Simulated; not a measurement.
# O10V4Na2, PBE +U: a self-consistent calculation at fixed positions

Program: an electronic-structure code (development build), plane waves with its own PAW datasets. The cell matches entry 2106493 of the Crystallography Open Database, at 0.979 times its volume per atom.

## Input

Lengths are in Å, energies in eV and positions fractional. Keys for the starting density, mixing and convergence are left out.

```yaml
crystal:
  lattice:
    - [11.23746776, 0.0, 0.0]
    - [0.0, 3.58530625, 0.0]
    - [0.0, 0.0, 4.76286737]
  atoms:
    - { symbol: O, position: [0.0046, 0.0, 0.9818] }
    - { symbol: O, position: [0.5046, 0.5, 0.0182] }
    - { symbol: O, position: [0.3251, 0.0, 0.9724] }
    - { symbol: O, position: [0.8251, 0.5, 0.0276] }
    - { symbol: O, position: [0.1429, 0.0, 0.4594] }
    - { symbol: O, position: [0.6429, 0.5, 0.5406] }
    - { symbol: V, position: [0.8566, 0.0, 0.0967], spin: 2.0 }
    - { symbol: V, position: [0.3566, 0.5, 0.9033], spin: 2.0 }
    - { symbol: Na, position: [0.5198, 0.0, 0.3652] }
    - { symbol: Na, position: [0.0198, 0.5, 0.6348] }
    - { symbol: V, position: [0.161, 0.0, 0.1184], spin: -2.0 }
    - { symbol: V, position: [0.661, 0.5, 0.8816], spin: -2.0 }
    - { symbol: O, position: [0.8777, 0.0, 0.4125] }
    - { symbol: O, position: [0.3777, 0.5, 0.5875] }
    - { symbol: O, position: [0.6838, 0.0, 0.0324] }
    - { symbol: O, position: [0.1838, 0.5, 0.9676] }
kpoints:
  mp_grid: { grid: [2, 5, 4], shift: [0.0, 0.0, 0.0] }
magnetization:
  spin_polarized: true
scf:
  occupations: { method: fermi_dirac, width: 0.0321 }
hamiltonian:
  pseudopotentials: { kind: paw }
  xc: pbe
  hubbard:
    projectors: all-electron-ortho-atomic
    sites: [{ species: V, l: d, u_eff: 4.54 }]
basis:
  ecutwfc: 420
```

## Result

- Free energy: -20290.5069 eV per cell, -1268.1567 eV per atom (its zero depends on the PAW datasets)
- Energy extrapolated to zero smearing: -20290.5069 eV per cell
- Valence electrons: 130
- k-points at the start of the run: 18
- Spin: collinear
- Total spin moment of the cell: about -2.0 μB

Electrons near each atom are the smooth valence density's integral over a sphere (radii in Å: O 0.95, V 1.40, Na 1.40). The spheres may overlap, only waves up to 11 Å⁻¹ are summed, and the values aren't ionic charges. The spin moments are the program's own, from other spheres that don't overlap.

| Atom | Electrons | Spin moment, μB |
|---|---|---|
| O 1 | 5.80 | 0.04 |
| O 2 | 5.80 | 0.04 |
| O 3 | 5.85 | 0.01 |
| O 4 | 5.85 | 0.01 |
| O 5 | 5.73 | 0.09 |
| O 6 | 5.73 | 0.09 |
| V 7 | 14.93 | -0.06 |
| V 8 | 14.93 | -0.06 |
| Na 9 | 8.34 | 0.00 |
| Na 10 | 8.34 | 0.00 |
| V 11 | 13.81 | -0.70 |
| V 12 | 13.81 | -0.70 |
| O 13 | 5.86 | 0.01 |
| O 14 | 5.86 | 0.01 |
| O 15 | 5.79 | 0.01 |
| O 16 | 5.79 | 0.01 |

Long-wave Fourier components of the smooth valence density, as its integral over the cell times exp(-iG·r), in electrons:

| h k l | d, Å | Re | Im |
|---|---|---|---|
| 2 0 0 | 5.619 | -4.18 | -2.19 |
| 0 0 1 | 4.763 | 34.4 | 0.00 |
| 1 0 1 | 4.385 | 4.25 | -7.48 |
| 1 0 -1 | 4.385 | -4.25 | 7.48 |
| 2 0 1 | 3.633 | -19.0 | 5.95 |
| 2 0 -1 | 3.633 | -19.0 | 5.95 |
| 1 1 0 | 3.416 | 20.8 | -0.37 |
| 1 -1 0 | 3.416 | 20.8 | -0.37 |
| 3 0 1 | 2.944 | 8.11 | 34.5 |
| 3 0 -1 | 2.944 | -8.11 | -34.5 |
| 0 1 1 | 2.864 | 0.00 | -35.8 |
| 0 1 -1 | 2.864 | 0.00 | 35.8 |
| 4 0 0 | 2.809 | -23.1 | 2.91 |
| 1 1 1 | 2.776 | 13.2 | 0.56 |

This state isn't known to be the ground state.
